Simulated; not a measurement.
# AuCrS2, HSE06: a self-consistent calculation at fixed positions

Program: an electronic-structure code (development build), plane waves with its own PAW datasets. The cell is strained, with displaced atoms. It was generated, and needn't be a real material.

## Input

Lengths are in Å, energies in eV and positions fractional. Keys for the starting density, mixing and convergence are left out.

```yaml
crystal:
  lattice:
    - [1.730391, 3.049837, -0.028462]
    - [-1.742158, 3.056631, 0.013477]
    - [-1.824398, 1.003363, 7.15037]
  atoms:
    - { symbol: Au, position: [0.902759, 0.300504, 0.489091] }
    - { symbol: Cr, position: [0.402025, 0.393403, 0.01258], spin: 3.0 }
    - { symbol: S, position: [0.932643, 0.057358, 0.838641] }
    - { symbol: S, position: [0.582726, 0.621526, 0.180107] }
kpoints:
  mp_grid: { grid: [4, 4, 2], shift: [0, 0, 0] }
magnetization:
  spin_polarized: true
scf:
  occupations: { method: fermi_dirac }
hamiltonian:
  pseudopotentials: { kind: paw }
  xc: hse06
basis:
  ecutwfc: 420
```

## Result

The hybrid ran on the mesh above. Its free energy and density were then corrected to a 6×6×3 mesh, by adding the change that a PBE run showed between the two meshes.

- Free energy: -18333.8250 eV per cell, -4583.4562 eV per atom (its zero depends on the PAW datasets)
- Valence electrons: 45
- k-points at the start of the run: 20
- Spin: collinear
- Total spin moment of the cell: about 3.0 μB

Electrons near each atom are the smooth valence density's integral over a sphere (radii in Å: Au 1.40, Cr 1.40, S 1.32). The spheres may overlap, only waves up to 11 Å⁻¹ are summed, and the values aren't ionic charges. The spin moments are the program's own, from other spheres that don't overlap.

| Atom | Electrons | Spin moment, μB |
|---|---|---|
| Au 1 | 17.80 | 0.01 |
| Cr 2 | 14.19 | 2.27 |
| S 3 | 5.61 | -0.05 |
| S 4 | 5.96 | -0.03 |

Long-wave Fourier components of the smooth valence density, as its integral over the cell times exp(-iG·r), in electrons:

| h k l | d, Å | Re | Im |
|---|---|---|---|
| 0 0 1 | 7.130 | 0.47 | -2.47 |
| 0 0 2 | 3.565 | 19.8 | 0.68 |
| 1 1 0 | 3.025 | 9.55 | -4.64 |
| 0 1 1 | 3.001 | -2.01 | 10.3 |
| 1 0 0 | 2.974 | 2.00 | 3.68 |
| 1 1 1 | 2.932 | -1.40 | 19.8 |
| 1 0 -1 | 2.918 | -16.8 | -14.6 |
| 0 1 0 | 2.895 | -10.2 | -15.5 |
| 1 1 -1 | 2.657 | 2.80 | 16.6 |
| 0 1 2 | 2.653 | -7.51 | -12.1 |
| 1 0 1 | 2.599 | -14.8 | -6.80 |
| 1 0 -2 | 2.491 | 2.99 | -4.83 |
| 1 1 2 | 2.479 | 5.15 | 0.69 |
| 0 1 -1 | 2.448 | -3.52 | 1.12 |

This state isn't known to be the ground state. A hybrid can settle in a wrong state on a partly filled d or f shell, so these values are doubtful.
